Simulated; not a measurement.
# NiLu, a composed functional: a self-consistent calculation at fixed positions

Program: an electronic-structure code (development build), plane waves with its own PAW datasets. The cell is a known structure type with other elements put in, then strained and with its atoms displaced. It was generated, and needn't be a real material.

## Input

Lengths are in Å, energies in eV and positions fractional. Keys for the starting density, mixing and convergence are left out.

```yaml
crystal:
  lattice:
    - [3.205494, 0.027344, -0.013359]
    - [0.027344, 3.235209, -0.089301]
    - [-0.013359, -0.089301, 3.274149]
  atoms:
    - { symbol: Ni, position: [0.541693, 0.469058, 0.529217] }
    - { symbol: Lu, position: [0.927129, 0.982609, 0.983089] }
kpoints:
  mp_grid: { grid: [6, 6, 6], shift: [0.5, 0.0, 0.5] }
magnetization:
  spin_polarized: false
scf:
  occupations: { method: cold, width: 0.0106 }
  lower_state_search: "off"
hamiltonian:
  pseudopotentials: { kind: paw }
  xc: { exchange: r2scan, correlation: pbe }
basis:
  ecutwfc: 500
```

## Result

- Free energy: -20586.4454 eV per cell, -10293.2227 eV per atom (its zero depends on the PAW datasets)
- Energy extrapolated to zero smearing: -20586.4453 eV per cell
- Valence electrons: 43
- k-points at the start of the run: 108
- Spin: not polarised

Electrons near each atom are the smooth valence density's integral over a sphere (radii in Å: Ni 1.38, Lu 1.40). The spheres may overlap, only waves up to 11 Å⁻¹ are summed, and the values aren't ionic charges.

| Atom | Electrons |
|---|---|
| Ni 1 | 17.79 |
| Lu 2 | 23.15 |

Long-wave Fourier components of the smooth valence density, as its integral over the cell times exp(-iG·r), in electrons:

| h k l | d, Å | Re | Im |
|---|---|---|---|
| 0 0 1 | 3.270 | 3.96 | 4.53 |
| 0 1 0 | 3.231 | 3.91 | -0.79 |
| 1 0 0 | 3.205 | 2.39 | 11.6 |
| 0 1 -1 | 2.364 | 25.6 | 4.44 |
| 1 0 -1 | 2.298 | 25.0 | 4.00 |
| 1 1 0 | 2.295 | 23.6 | 6.85 |
| 1 0 1 | 2.280 | 22.4 | 2.56 |
| 1 -1 0 | 2.257 | 23.5 | -0.29 |
| 0 1 1 | 2.238 | 25.0 | 3.10 |
| 1 1 -1 | 1.919 | 0.83 | 4.21 |
| 1 -1 1 | 1.887 | 2.73 | 11.1 |
| 1 1 1 | 1.841 | -0.36 | 9.58 |
| 1 -1 -1 | 1.829 | 1.82 | 5.33 |
| 0 0 2 | 1.635 | 17.6 | -1.06 |

This state isn't known to be the ground state.
